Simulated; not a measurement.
# Ca4Cd2As4, a composed functional: a self-consistent calculation at fixed positions

Program: an electronic-structure code (development build), plane waves with its own PAW datasets. The cell is strained, with displaced atoms. It was generated, and needn't be a real material.

## Input

Lengths are in Å, energies in eV and positions fractional. Keys for the starting density, mixing and convergence are left out.

```yaml
crystal:
  lattice:
    - [4.268988, -0.090821, -0.006382]
    - [2.308152, -8.188936, 0.017968]
    - [0.01056, 0.01831, -7.347463]
  atoms:
    - { symbol: Ca, position: [0.328239, 0.363215, 0.431869] }
    - { symbol: Ca, position: [0.689237, 0.605753, 0.93639] }
    - { symbol: Ca, position: [0.54261, 0.06768, 0.771484] }
    - { symbol: Ca, position: [0.585003, 0.934127, 0.276094] }
    - { symbol: Cd, position: [0.102684, 0.808609, 0.624199] }
    - { symbol: Cd, position: [0.926051, 0.179376, 0.093865] }
    - { symbol: As, position: [0.054424, 0.855105, 0.930512] }
    - { symbol: As, position: [0.936973, 0.164476, 0.505766] }
    - { symbol: As, position: [0.311114, 0.363638, 0.032906] }
    - { symbol: As, position: [0.629786, 0.642668, 0.527755] }
kpoints:
  mp_grid: { grid: [5, 3, 3], shift: [0.0, 0.5, 0.5] }
magnetization:
  spin_polarized: false
scf:
  occupations: { method: fermi_dirac }
  lower_state_search: "off"
hamiltonian:
  pseudopotentials: { kind: paw }
  xc:
    exchange: { pbe: { weight: 1.0, kappa: 1.096, mu: 0.2091 } }
    correlation: { pbe: { weight: 1.0, beta: 0.0483 } }
basis:
  ecutwfc: 420
```

## Result

- Free energy: -43236.7319 eV per cell, -4323.6732 eV per atom (its zero depends on the PAW datasets)
- Energy extrapolated to zero smearing: -43236.7307 eV per cell
- Valence electrons: 140
- k-points at the start of the run: 23
- Spin: not polarised

Electrons near each atom are the smooth valence density's integral over a sphere (radii in Å: Ca 1.40, Cd 1.40, As 1.40). The spheres may overlap, only waves up to 11 Å⁻¹ are summed, and the values aren't ionic charges.

| Atom | Electrons |
|---|---|
| Ca 1 | 8.53 |
| Ca 2 | 8.44 |
| Ca 3 | 8.57 |
| Ca 4 | 8.39 |
| Cd 5 | 19.11 |
| Cd 6 | 18.82 |
| As 7 | 14.38 |
| As 8 | 14.16 |
| As 9 | 14.15 |
| As 10 | 14.17 |

Long-wave Fourier components of the smooth valence density, as its integral over the cell times exp(-iG·r), in electrons:

| h k l | d, Å | Re | Im |
|---|---|---|---|
| 0 1 0 | 8.138 | 16.1 | -1.45 |
| 0 0 1 | 7.347 | 0.64 | 8.55 |
| 0 1 -1 | 5.468 | 26.8 | -18.8 |
| 0 1 1 | 5.439 | -25.3 | -10.7 |
| 1 1 0 | 4.170 | 22.1 | 1.93 |
| 1 0 0 | 4.084 | 18.0 | 1.52 |
| 0 2 0 | 4.069 | -24.9 | -0.42 |
| 0 0 2 | 3.674 | 42.3 | -16.1 |
| 1 1 1 | 3.630 | -9.74 | 18.4 |
| 1 1 -1 | 3.624 | 5.11 | 0.13 |
| 1 0 1 | 3.576 | 10.6 | 1.02 |
| 0 2 -1 | 3.567 | 5.03 | 15.0 |
| 1 0 -1 | 3.563 | 1.29 | -8.86 |
| 0 2 1 | 3.552 | 6.70 | 8.88 |

This state isn't known to be the ground state.
